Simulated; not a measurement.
# LuK4S5O4, r2SCAN: a self-consistent calculation at fixed positions

Program: an electronic-structure code (development build), plane waves with its own PAW datasets. The cell is a known structure type with other elements put in, at an estimated volume. It was generated, and needn't be a real material.

## Input

Lengths are in Å, energies in eV and positions fractional. Keys for the starting density, mixing and convergence are left out.

```yaml
crystal:
  lattice:
    - [0.0, 4.036424, 0.0]
    - [4.036424, 0.0, 0.0]
    - [2.018212, 2.018212, -18.157217]
  atoms:
    - { symbol: Lu, position: [0.5, 0.5, 0.0] }
    - { symbol: K, position: [0.11378, 0.11378, 0.77244] }
    - { symbol: K, position: [0.88622, 0.88622, 0.22756] }
    - { symbol: K, position: [0.30807, 0.30807, 0.38386] }
    - { symbol: K, position: [0.69193, 0.69193, 0.61614] }
    - { symbol: S, position: [0.0, 0.0, 0.0] }
    - { symbol: S, position: [0.2229, 0.2229, 0.5542] }
    - { symbol: S, position: [0.7771, 0.7771, 0.4458] }
    - { symbol: S, position: [0.4232, 0.4232, 0.1536] }
    - { symbol: S, position: [0.5768, 0.5768, 0.8464] }
    - { symbol: O, position: [0.6515, 0.1515, 0.697] }
    - { symbol: O, position: [0.1515, 0.6515, 0.697] }
    - { symbol: O, position: [0.3485, 0.8485, 0.303] }
    - { symbol: O, position: [0.8485, 0.3485, 0.303] }
kpoints:
  mp_grid: { grid: [5, 5, 1], shift: [0.0, 0.0, 0.0] }
magnetization:
  spin_polarized: false
scf:
  occupations: { method: cold, width: 0.0235 }
  lower_state_search: "off"
hamiltonian:
  pseudopotentials: { kind: paw }
  xc: r2scan
total_charge: 1
basis:
  ecutwfc: 500
```

## Result

- Free energy: -27708.5146 eV per cell, -1979.1796 eV per atom (its zero depends on the PAW datasets)
- Energy extrapolated to zero smearing: -27708.5158 eV per cell
- Valence electrons: 114
- k-points at the start of the run: 9
- Spin: not polarised

Electrons near each atom are the smooth valence density's integral over a sphere (radii in Å: Lu 1.40, K 1.40, S 1.32, O 0.95). The spheres may overlap, only waves up to 11 Å⁻¹ are summed, and the values aren't ionic charges.

| Atom | Electrons |
|---|---|
| Lu 1 | 22.59 |
| K 2 | 7.99 |
| K 3 | 7.99 |
| K 4 | 7.98 |
| K 5 | 7.98 |
| S 6 | 5.21 |
| S 7 | 4.74 |
| S 8 | 4.74 |
| S 9 | 4.92 |
| S 10 | 4.92 |
| O 11 | 5.26 |
| O 12 | 5.26 |
| O 13 | 5.26 |
| O 14 | 5.26 |

Long-wave Fourier components of the smooth valence density, as its integral over the cell times exp(-iG·r), in electrons:

| h k l | d, Å | Re | Im |
|---|---|---|---|
| 0 0 1 | 18.157 | 7.66 | 0.00 |
| 0 0 2 | 9.079 | 1.09 | 0.00 |
| 0 0 3 | 6.052 | 33.9 | 0.00 |
| 0 0 4 | 4.539 | 23.3 | 0.00 |
| 0 1 0 | 4.012 | -16.2 | 0.00 |
| 0 1 1 | 4.012 | -16.2 | 0.00 |
| 1 0 0 | 4.012 | -16.2 | 0.00 |
| 1 0 1 | 4.012 | -16.2 | 0.00 |
| 0 1 2 | 3.829 | -15.6 | 0.00 |
| 0 1 -1 | 3.829 | -15.6 | 0.00 |
| 1 0 2 | 3.829 | -15.6 | 0.00 |
| 1 0 -1 | 3.829 | -15.6 | 0.00 |
| 0 0 5 | 3.631 | 22.3 | 0.00 |
| 0 1 3 | 3.528 | -27.5 | 0.00 |

This state isn't known to be the ground state.
